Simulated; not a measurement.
# Mo4AsCu3, RPBE: a self-consistent calculation at fixed positions

Program: an electronic-structure code (development build), plane waves with its own PAW datasets. The cell is a known structure type with other elements put in, at an estimated volume. It was generated, and needn't be a real material.

## Input

Lengths are in Å, energies in eV and positions fractional. Keys for the starting density, mixing and convergence are left out.

```yaml
crystal:
  lattice:
    - [0.0, 5.059294, 0.0]
    - [5.059294, 0.0, 0.0]
    - [2.529647, 2.529647, -5.050426]
  atoms:
    - { symbol: Mo, position: [0.61685, 0.61685, 0.25784] }
    - { symbol: Mo, position: [0.38315, 0.87469, 0.74216] }
    - { symbol: Mo, position: [0.12531, 0.12531, 0.25784] }
    - { symbol: Mo, position: [0.87469, 0.38315, 0.74216] }
    - { symbol: As, position: [0.0, 0.0, 0.0] }
    - { symbol: Cu, position: [0.25, 0.75, 0.5] }
    - { symbol: Cu, position: [0.75, 0.25, 0.5] }
    - { symbol: Cu, position: [0.5, 0.5, 0.0] }
kpoints:
  mp_grid: { grid: [4, 4, 4], shift: [0.0, 0.0, 0.0] }
magnetization:
  spin_polarized: false
scf:
  occupations: { method: fermi_dirac }
  lower_state_search: "off"
hamiltonian:
  pseudopotentials: { kind: paw }
  xc: rpbe
basis:
  ecutwfc: 420
```

## Result

- Free energy: -44587.8225 eV per cell, -5573.4778 eV per atom (its zero depends on the PAW datasets)
- Energy extrapolated to zero smearing: -44587.7277 eV per cell
- Valence electrons: 128
- k-points at the start of the run: 13
- Spin: not polarised

Electrons near each atom are the smooth valence density's integral over a sphere (radii in Å: Mo 1.40, As 1.40, Cu 1.40). The spheres may overlap, only waves up to 11 Å⁻¹ are summed, and the values aren't ionic charges.

| Atom | Electrons |
|---|---|
| Mo 1 | 13.18 |
| Mo 2 | 13.18 |
| Mo 3 | 13.18 |
| Mo 4 | 13.18 |
| As 5 | 15.29 |
| Cu 6 | 19.99 |
| Cu 7 | 19.99 |
| Cu 8 | 19.84 |

Long-wave Fourier components of the smooth valence density, as its integral over the cell times exp(-iG·r), in electrons:

| h k l | d, Å | Re | Im |
|---|---|---|---|
| 0 0 1 | 5.050 | -6.47 | 0.00 |
| 0 1 0 | 4.524 | -5.11 | 0.00 |
| 0 1 1 | 4.524 | -5.11 | 0.00 |
| 1 0 0 | 4.524 | -5.11 | 0.00 |
| 1 0 1 | 4.524 | -5.11 | 0.00 |
| 1 1 1 | 3.578 | -4.40 | 0.00 |
| 1 -1 0 | 3.578 | -4.40 | 0.00 |
| 1 1 0 | 2.919 | 52.8 | -29.8 |
| 1 1 2 | 2.919 | 52.8 | 29.8 |
| 1 -1 1 | 2.919 | 52.8 | -29.8 |
| 1 -1 -1 | 2.919 | 52.8 | 29.8 |
| 0 1 2 | 2.803 | -3.85 | 0.00 |
| 0 1 -1 | 2.803 | -3.85 | 0.00 |
| 1 0 2 | 2.803 | -3.85 | 0.00 |

This state isn't known to be the ground state.
